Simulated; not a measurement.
# NaO6, PBE: a self-consistent calculation at fixed positions

Program: an electronic-structure code (development build), plane waves with its own PAW datasets. The system is an isolated atom, molecule or cluster in a periodic box.

## Input

Lengths are in Å, energies in eV and positions fractional. Keys for the starting density, mixing and convergence are left out.

```yaml
crystal:
  lattice:
    - [13.361866, 0.0, 0.0]
    - [0.0, 13.361866, 0.0]
    - [0.0, 0.0, 13.361866]
  atoms:
    - { symbol: Na, position: [0.5, 0.5, 0.5] }
    - { symbol: O, position: [0.66238877, 0.5, 0.5] }
    - { symbol: O, position: [0.5, 0.66238877, 0.5] }
    - { symbol: O, position: [0.33761123, 0.5, 0.5] }
    - { symbol: O, position: [0.5, 0.33761123, 0.5] }
    - { symbol: O, position: [0.5, 0.5, 0.66238877] }
    - { symbol: O, position: [0.5, 0.5, 0.33761123] }
kpoints:
  mp_grid: { grid: [1, 1, 1], shift: [0.0, 0.0, 0.0] }
magnetization:
  spin_polarized: false
scf:
  occupations: { method: fermi_dirac }
  lower_state_search: "off"
hamiltonian:
  pseudopotentials: { kind: paw }
  xc: pbe
basis:
  ecutwfc: 420
```

## Result

- Free energy: -4855.9012 eV per cell, -693.7002 eV per atom (its zero depends on the PAW datasets)
- Energy extrapolated to zero smearing: -4855.2704 eV per cell
- Valence electrons: 45
- k-points at the start of the run: 1
- Spin: not polarised

Electrons near each atom are the smooth valence density's integral over a sphere (radii in Å: Na 1.40, O 0.95). The spheres may overlap, only waves up to 11 Å⁻¹ are summed, and the values aren't ionic charges.

| Atom | Electrons |
|---|---|
| Na 1 | 8.83 |
| O 2 | 5.06 |
| O 3 | 5.06 |
| O 4 | 5.06 |
| O 5 | 5.06 |
| O 6 | 5.06 |
| O 7 | 5.06 |

Long-wave Fourier components of the smooth valence density, as its integral over the cell times exp(-iG·r), in electrons:

| h k l | d, Å | Re | Im |
|---|---|---|---|
| 0 0 1 | 13.362 | -38.5 | 0.00 |
| 0 1 0 | 13.362 | -38.5 | 0.00 |
| 1 0 0 | 13.362 | -38.5 | 0.00 |
| 0 1 1 | 9.448 | 32.2 | 0.00 |
| 0 1 -1 | 9.448 | 32.2 | 0.00 |
| 1 0 1 | 9.448 | 32.2 | 0.00 |
| 1 0 -1 | 9.448 | 32.2 | 0.00 |
| 1 1 0 | 9.448 | 32.2 | 0.00 |
| 1 -1 0 | 9.448 | 32.2 | 0.00 |
| 1 1 1 | 7.715 | -26.2 | 0.00 |
| 1 1 -1 | 7.715 | -26.2 | 0.00 |
| 1 -1 1 | 7.715 | -26.2 | 0.00 |
| 1 -1 -1 | 7.715 | -26.2 | 0.00 |
| 0 0 2 | 6.681 | 25.5 | 0.00 |

This state isn't known to be the ground state.
